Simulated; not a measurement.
# S4W2Nb2, PBE: a self-consistent calculation at fixed positions

Program: an electronic-structure code (development build), plane waves with its own PAW datasets. The cell is a known structure type with other elements put in, at an estimated volume. It was generated, and needn't be a real material.

## Input

Lengths are in Å, energies in eV and positions fractional. Keys for the starting density, mixing and convergence are left out.

```yaml
crystal:
  lattice:
    - [1.599484, 2.770386, 0.0]
    - [-1.599484, 2.770386, 0.0]
    - [0.0, 0.0, 14.937529]
  atoms:
    - { symbol: S, position: [0.0, 0.0, 0.156] }
    - { symbol: S, position: [0.0, 0.0, 0.656] }
    - { symbol: S, position: [0.0, 0.0, 0.344] }
    - { symbol: S, position: [0.0, 0.0, 0.844] }
    - { symbol: W, position: [0.0, 0.0, 0.5], spin: 1, spin_axis: [-0.04136, 0.98439, 0.17108] }
    - { symbol: W, position: [0.0, 0.0, 0.0], spin: 1, spin_axis: [0.41809, 0.67876, 0.60372] }
    - { symbol: Nb, position: [0.3333, 0.3334, 0.25], spin: 1, spin_axis: [-0.65024, 0.75902, 0.03277] }
    - { symbol: Nb, position: [0.6666, 0.6667, 0.75], spin: 1, spin_axis: [-0.01038, -0.87701, -0.48037] }
kpoints:
  mp_grid: { grid: [6, 6, 2], shift: [0.0, 0.0, 0.5] }
magnetization:
  noncollinear: true
  spin_orbit: false
scf:
  occupations: { method: fermi_dirac }
hamiltonian:
  pseudopotentials: { kind: paw }
  xc: pbe
basis:
  ecutwfc: 420
```

## Result

- Free energy: -33482.3572 eV per cell, -4185.2947 eV per atom (its zero depends on the PAW datasets)
- Energy extrapolated to zero smearing: -33482.2338 eV per cell
- Valence electrons: 78
- k-points at the start of the run: 72
- Spin: spinor wavefunctions, with every site's spin moment under 0.01 μB

Electrons near each atom are the smooth valence density's integral over a sphere (radii in Å: S 1.32, W 1.40, Nb 1.40). The spheres may overlap, only waves up to 11 Å⁻¹ are summed, and the values aren't ionic charges.

| Atom | Electrons |
|---|---|
| S 1 | 5.95 |
| S 2 | 5.95 |
| S 3 | 5.95 |
| S 4 | 5.95 |
| W 5 | 12.22 |
| W 6 | 12.22 |
| Nb 7 | 12.18 |
| Nb 8 | 12.18 |

Long-wave Fourier components of the smooth valence density, as its integral over the cell times exp(-iG·r), in electrons:

| h k l | d, Å | Re | Im |
|---|---|---|---|
| 0 0 2 | 7.469 | -6.11 | 0.00 |
| 0 0 4 | 3.734 | 24.8 | 0.00 |
| 0 1 0 | 2.770 | 15.9 | 0.00 |
| 1 0 0 | 2.770 | 15.9 | 0.00 |
| 1 1 0 | 2.770 | 15.9 | 0.00 |
| 0 1 1 | 2.724 | -10.6 | 0.00 |
| 0 1 -1 | 2.724 | 10.6 | 0.00 |
| 1 0 1 | 2.724 | -10.6 | 0.00 |
| 1 0 -1 | 2.724 | 10.6 | 0.00 |
| 1 1 1 | 2.724 | 10.6 | 0.00 |
| 1 1 -1 | 2.724 | -10.6 | 0.00 |
| 0 1 2 | 2.598 | 14.7 | 0.00 |
| 0 1 -2 | 2.598 | 14.7 | 0.00 |
| 1 0 2 | 2.598 | 14.7 | 0.00 |

This state isn't known to be the ground state.
